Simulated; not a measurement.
# DyAuTl5Sb5, PBE: a self-consistent calculation at fixed positions

Program: an electronic-structure code (development build), plane waves with its own PAW datasets. The cell is a stack of two films. It was generated, and needn't be a real material.

## Input

Lengths are in Å, energies in eV and positions fractional. Keys for the starting density, mixing and convergence are left out.

```yaml
crystal:
  lattice:
    - [3.625172, -0.033638, -0.046986]
    - [-0.047571, 5.280707, 0.003401]
    - [-0.2241, 0.01147, 17.715062]
  atoms:
    - { symbol: Dy, position: [0.906318, 0.341833, 0.063675] }
    - { symbol: Au, position: [0.445508, 0.843534, 0.062241] }
    - { symbol: Tl, position: [0.138683, 0.007732, 0.221392] }
    - { symbol: Tl, position: [0.129057, 0.501505, 0.3876] }
    - { symbol: Tl, position: [0.155375, 0.995943, 0.556513] }
    - { symbol: Tl, position: [0.135742, 0.490192, 0.716538] }
    - { symbol: Tl, position: [0.142142, 0.999891, 0.883636] }
    - { symbol: Sb, position: [0.63078, 0.518152, 0.220505] }
    - { symbol: Sb, position: [0.64644, 0.979776, 0.391981] }
    - { symbol: Sb, position: [0.667358, 0.494638, 0.555252] }
    - { symbol: Sb, position: [0.643313, 0.998641, 0.720781] }
    - { symbol: Sb, position: [0.630819, 0.498442, 0.885479] }
kpoints:
  mp_grid: { grid: [5, 4, 1], shift: [0.5, 0.5, 0.0] }
magnetization:
  spin_polarized: false
scf:
  occupations: { method: fermi_dirac }
  lower_state_search: "off"
hamiltonian:
  pseudopotentials: { kind: paw }
  xc: pbe
basis:
  ecutwfc: 420
```

## Result

- Free energy: -113393.7533 eV per cell, -9449.4794 eV per atom (its zero depends on the PAW datasets)
- Energy extrapolated to zero smearing: -113393.2540 eV per cell
- Valence electrons: 179
- k-points at the start of the run: 10
- Spin: not polarised

Electrons near each atom are the smooth valence density's integral over a sphere (radii in Å: Dy 1.40, Au 1.40, Tl 1.40, Sb 1.40). The spheres may overlap, only waves up to 11 Å⁻¹ are summed, and the values aren't ionic charges.

| Atom | Electrons |
|---|---|
| Dy 1 | 17.82 |
| Au 2 | 17.75 |
| Tl 3 | 11.26 |
| Tl 4 | 11.26 |
| Tl 5 | 11.26 |
| Tl 6 | 11.27 |
| Tl 7 | 11.25 |
| Sb 8 | 13.01 |
| Sb 9 | 12.95 |
| Sb 10 | 12.96 |
| Sb 11 | 12.95 |
| Sb 12 | 12.96 |

Long-wave Fourier components of the smooth valence density, as its integral over the cell times exp(-iG·r), in electrons:

| h k l | d, Å | Re | Im |
|---|---|---|---|
| 0 0 1 | 17.711 | 8.69 | -4.73 |
| 0 0 2 | 8.855 | 5.36 | -10.8 |
| 0 0 3 | 5.904 | -0.24 | -11.7 |
| 0 1 0 | 5.280 | -2.16 | 1.23 |
| 0 1 1 | 5.061 | 0.27 | -0.10 |
| 0 1 -1 | 5.059 | -4.12 | -2.59 |
| 0 1 2 | 4.537 | -3.37 | 1.37 |
| 0 1 -2 | 4.533 | 0.50 | -2.03 |
| 0 0 4 | 4.428 | -6.20 | -9.99 |
| 0 1 3 | 3.937 | 3.69 | -8.48 |
| 0 1 -3 | 3.934 | 4.12 | 8.90 |
| 1 0 0 | 3.624 | -6.26 | 11.6 |
| 1 0 -1 | 3.568 | -2.31 | 0.46 |
| 0 0 5 | 3.542 | -7.07 | -11.1 |

This state isn't known to be the ground state.
